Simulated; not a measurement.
# Ta12Al4C8, PBE: a self-consistent calculation at fixed positions

Program: an electronic-structure code (development build), plane waves with its own PAW datasets. The cell is disordered. It was generated, and needn't be a real material.

## Input

Lengths are in Å, energies in eV and positions fractional. Keys for the starting density, mixing and convergence are left out.

```yaml
crystal:
  lattice:
    - [7.022894, -0.561701, 0.199277]
    - [0.016224, 6.944788, -0.561858]
    - [0.846394, -0.714852, 6.894715]
  atoms:
    - { symbol: Ta, position: [0.587579, 0.702036, 0.360576] }
    - { symbol: Ta, position: [0.884334, 0.085648, 0.754998] }
    - { symbol: Ta, position: [0.586014, 0.301751, 0.504102] }
    - { symbol: Ta, position: [0.130222, 0.415652, 0.784723] }
    - { symbol: Ta, position: [0.906392, 0.546753, 0.545133] }
    - { symbol: Ta, position: [0.300324, 0.647792, 0.08364] }
    - { symbol: Ta, position: [0.469653, 0.113029, 0.825464] }
    - { symbol: Ta, position: [0.271564, 0.440487, 0.394359] }
    - { symbol: Ta, position: [0.874594, 0.467076, 0.136501] }
    - { symbol: Ta, position: [0.21147, 0.801139, 0.728289] }
    - { symbol: Ta, position: [0.125942, 0.918383, 0.390703] }
    - { symbol: Ta, position: [0.489631, 0.012429, 0.195793] }
    - { symbol: Al, position: [0.712966, 0.397937, 0.830331] }
    - { symbol: Al, position: [0.920755, 0.204113, 0.326297] }
    - { symbol: Al, position: [0.1014, 0.189219, 0.030873] }
    - { symbol: Al, position: [0.655223, 0.695375, 0.998069] }
    - { symbol: C, position: [0.826371, 0.838625, 0.519956] }
    - { symbol: C, position: [0.742094, 0.784524, 0.747546] }
    - { symbol: C, position: [0.421393, 0.340579, 0.093534] }
    - { symbol: C, position: [0.420531, 0.958563, 0.523605] }
    - { symbol: C, position: [0.288571, 0.171207, 0.583683] }
    - { symbol: C, position: [0.446164, 0.439545, 0.80543] }
    - { symbol: C, position: [0.703701, 0.008505, 0.458698] }
    - { symbol: C, position: [0.925167, 0.753904, 0.907171] }
kpoints:
  mp_grid: { grid: [3, 3, 3], shift: [0.5, 0.5, 0.0] }
magnetization:
  spin_polarized: false
scf:
  occupations: { method: gaussian, width: 0.202 }
  lower_state_search: "off"
hamiltonian:
  pseudopotentials: { kind: paw }
  xc: pbe
basis:
  ecutwfc: 420
```

## Result

- Free energy: -123321.6315 eV per cell, -5138.4013 eV per atom (its zero depends on the PAW datasets)
- Energy extrapolated to zero smearing: -123321.4835 eV per cell
- Valence electrons: 200
- k-points at the start of the run: 14
- Spin: not polarised

Electrons near each atom are the smooth valence density's integral over a sphere (radii in Å: Ta 1.40, Al 1.40, C 1.06). The spheres may overlap, only waves up to 11 Å⁻¹ are summed, and the values aren't ionic charges.

| Atom | Electrons |
|---|---|
| Ta 1 | 11.54 |
| Ta 2 | 11.41 |
| Ta 3 | 11.71 |
| Ta 4 | 11.69 |
| Ta 5 | 11.67 |
| Ta 6 | 11.44 |
| Ta 7 | 11.61 |
| Ta 8 | 11.46 |
| Ta 9 | 11.43 |
| Ta 10 | 11.35 |
| Ta 11 | 11.39 |
| Ta 12 | 11.34 |
| Al 13 | 3.33 |
| Al 14 | 2.85 |
| Al 15 | 2.62 |
| Al 16 | 3.33 |
| C 17 | 4.13 |
| C 18 | 3.88 |
| C 19 | 3.61 |
| C 20 | 3.93 |
| C 21 | 3.80 |
| C 22 | 3.82 |
| C 23 | 3.86 |
| C 24 | 3.63 |

Long-wave Fourier components of the smooth valence density, as the integral over the cell of the density times exp(-iG·r), in electrons:

| h k l | d, Å | Re | Im |
|---|---|---|---|
| 1 0 0 | 6.951 | -7.42 | -11.0 |
| 0 1 0 | 6.843 | -7.92 | 2.34 |
| 0 0 1 | 6.795 | -21.5 | 7.69 |
| 0 1 -1 | 5.297 | -15.3 | -9.71 |
| 1 0 1 | 5.256 | -0.64 | 9.97 |
| 1 -1 0 | 5.010 | -16.9 | -6.39 |
| 1 1 0 | 4.753 | -10.1 | 10.9 |
| 1 -1 1 | 4.566 | -7.85 | 10.7 |
| 1 0 -1 | 4.540 | -2.21 | -21.5 |
| 0 1 1 | 4.454 | 5.63 | 6.88 |
| 1 1 -1 | 3.932 | 13.1 | -3.78 |
| 1 1 1 | 3.859 | -16.0 | 0.33 |
| 1 -1 -1 | 3.650 | -12.2 | 9.19 |
| 2 0 0 | 3.476 | 2.14 | 8.78 |

This state isn't known to be the ground state.
